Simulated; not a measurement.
# Li2Er2O4, PBE: a self-consistent calculation at fixed positions

Program: an electronic-structure code (development build), plane waves with its own PAW datasets. The cell is strained, with displaced atoms. It was generated, and needn't be a real material.

## Input

Lengths are in Å, energies in eV and positions fractional. Keys for the starting density, mixing and convergence are left out.

```yaml
crystal:
  lattice:
    - [0.113023, 4.435801, -0.050198]
    - [4.407042, 0.113023, 0.040134]
    - [2.213724, 2.332333, -5.37583]
  atoms:
    - { symbol: Li, position: [0.494685, 0.505852, 0.997964] }
    - { symbol: Li, position: [0.242674, 0.751891, 0.500131] }
    - { symbol: Er, position: [0.991576, 0.994276, 0.997642] }
    - { symbol: Er, position: [0.748427, 0.248089, 0.49343] }
    - { symbol: O, position: [0.209456, 0.235665, 0.54076] }
    - { symbol: O, position: [0.9696, 0.473005, 0.052573] }
    - { symbol: O, position: [0.531636, 0.02056, 0.951902] }
    - { symbol: O, position: [0.779722, 0.772634, 0.442558] }
kpoints:
  mp_grid: { grid: [5, 5, 4], shift: [0.0, 0.5, 0.5] }
magnetization:
  spin_polarized: false
scf:
  occupations: { method: fermi_dirac }
  lower_state_search: "off"
hamiltonian:
  pseudopotentials: { kind: paw }
  xc: pbe
basis:
  ecutwfc: 420
```

## Result

- Free energy: -26861.9563 eV per cell, -3357.7445 eV per atom (its zero depends on the PAW datasets)
- Energy extrapolated to zero smearing: -26861.4283 eV per cell
- Valence electrons: 74
- k-points at the start of the run: 50
- Spin: not polarised

Electrons near each atom are the smooth valence density's integral over a sphere (radii in Å: Li 1.40, Er 1.40, O 0.95). The spheres may overlap, only waves up to 11 Å⁻¹ are summed, and the values aren't ionic charges.

| Atom | Electrons |
|---|---|
| Li 1 | 2.78 |
| Li 2 | 2.78 |
| Er 3 | 20.18 |
| Er 4 | 20.18 |
| O 5 | 5.65 |
| O 6 | 5.67 |
| O 7 | 5.65 |
| O 8 | 5.66 |

Long-wave Fourier components of the smooth valence density, as its integral over the cell times exp(-iG·r), in electrons:

| h k l | d, Å | Re | Im |
|---|---|---|---|
| 0 0 1 | 5.369 | 0.00 | -1.19 |
| 1 0 1 | 4.129 | 16.6 | -15.1 |
| 0 1 0 | 4.100 | 16.4 | -15.9 |
| 1 0 0 | 4.063 | 17.1 | 17.8 |
| 0 1 1 | 4.047 | 15.9 | 17.6 |
| 1 1 1 | 3.206 | -0.07 | 1.10 |
| 1 -1 0 | 3.046 | -0.06 | 1.07 |
| 1 0 2 | 2.816 | 7.39 | 8.92 |
| 0 1 -1 | 2.803 | 8.99 | 8.81 |
| 1 1 2 | 2.756 | 14.3 | 2.32 |
| 1 0 -1 | 2.754 | 7.03 | -7.15 |
| 0 1 2 | 2.752 | 9.11 | -7.25 |
| 1 1 0 | 2.749 | 14.7 | 1.37 |
| 0 0 2 | 2.684 | 44.1 | 2.08 |

This state isn't known to be the ground state.
